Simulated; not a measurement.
# Mn2Fe4O8, PBE +U: a self-consistent calculation at fixed positions

Program: an electronic-structure code (development build), plane waves with its own PAW datasets. The cell is a known structure type with other elements put in, at an estimated volume. It was generated, and needn't be a real material.

## Input

Lengths are in Å, energies in eV and positions fractional. Keys for the starting density, mixing and convergence are left out.

```yaml
crystal:
  lattice:
    - [0.0, 3.92937684, 3.92937684]
    - [3.92937684, 0.0, 3.92937684]
    - [3.92937684, 3.92937684, 0.0]
  atoms:
    - { symbol: Mn, position: [0.125, 0.125, 0.125] }
    - { symbol: Mn, position: [0.875, 0.875, 0.875] }
    - { symbol: Fe, position: [0.5, 0.5, 0.5] }
    - { symbol: Fe, position: [0.0, 0.5, 0.5] }
    - { symbol: Fe, position: [0.5, 0.5, 0.0] }
    - { symbol: Fe, position: [0.5, 0.0, 0.5] }
    - { symbol: O, position: [0.2641, 0.2641, 0.2641] }
    - { symbol: O, position: [0.2923, 0.7359, 0.7359] }
    - { symbol: O, position: [0.2641, 0.2641, 0.7077] }
    - { symbol: O, position: [0.7359, 0.2923, 0.7359] }
    - { symbol: O, position: [0.7077, 0.2641, 0.2641] }
    - { symbol: O, position: [0.7359, 0.7359, 0.7359] }
    - { symbol: O, position: [0.2641, 0.7077, 0.2641] }
    - { symbol: O, position: [0.7359, 0.7359, 0.2923] }
kpoints:
  mp_grid: { grid: [4, 4, 4], shift: [0.0, 0.0, 0.0] }
magnetization:
  spin_polarized: true
scf:
  occupations: { method: fermi_dirac }
hamiltonian:
  pseudopotentials: { kind: paw }
  xc: pbe
  hubbard:
    projectors: all-electron-ortho-atomic
    sites:
      - { species: Fe, l: d, u_eff: 3.67 }
      - { species: Mn, l: d, u_eff: 6.95 }
basis:
  ecutwfc: 420
```

## Result

- Free energy: -30242.5470 eV per cell, -2160.1819 eV per atom (its zero depends on the PAW datasets)
- Energy extrapolated to zero smearing: -30242.5470 eV per cell
- Valence electrons: 142
- k-points at the start of the run: 36 (the crystal's symmetry wasn't imposed)
- Spin: collinear
- Total spin moment of the cell: about 4.0 μB

Electrons near each atom are the smooth valence density's integral over a sphere (radii in Å: Mn 1.40, Fe 1.40, O 0.95). The spheres may overlap, only waves up to 11 Å⁻¹ are summed, and the values aren't ionic charges. The spin moments are the program's own, from other spheres that don't overlap.

| Atom | Electrons | Spin moment, μB |
|---|---|---|
| Mn 1 | 15.24 | -3.81 |
| Mn 2 | 15.23 | 3.81 |
| Fe 3 | 17.69 | 0.90 |
| Fe 4 | 17.69 | 0.90 |
| Fe 5 | 17.69 | 0.90 |
| Fe 6 | 17.69 | 0.90 |
| O 7 | 5.92 | -0.01 |
| O 8 | 5.92 | -0.01 |
| O 9 | 5.92 | -0.01 |
| O 10 | 5.92 | -0.01 |
| O 11 | 5.92 | -0.01 |
| O 12 | 5.92 | -0.01 |
| O 13 | 5.92 | -0.01 |
| O 14 | 5.92 | -0.01 |

Long-wave Fourier components of the smooth valence density, as its integral over the cell times exp(-iG·r), in electrons:

| h k l | d, Å | Re | Im |
|---|---|---|---|
| 0 1 0 | 4.537 | -15.0 | -0.01 |
| 1 0 0 | 4.537 | -15.0 | -0.01 |
| 1 1 1 | 4.537 | 15.0 | -0.01 |
| 0 0 1 | 4.537 | -15.0 | -0.01 |
| 0 1 -1 | 2.779 | 20.8 | 0.00 |
| 1 0 -1 | 2.779 | 20.8 | 0.00 |
| 1 2 1 | 2.779 | -20.8 | 0.00 |
| 1 -1 0 | 2.779 | 20.8 | 0.00 |
| 2 1 1 | 2.779 | -20.8 | 0.00 |
| 1 1 2 | 2.779 | -20.8 | 0.00 |
| 0 2 1 | 2.369 | -30.6 | 0.00 |
| 1 2 0 | 2.369 | -30.6 | 0.00 |
| 2 0 1 | 2.369 | -30.6 | 0.00 |
| 2 1 0 | 2.369 | -30.6 | 0.00 |

This state isn't known to be the ground state.
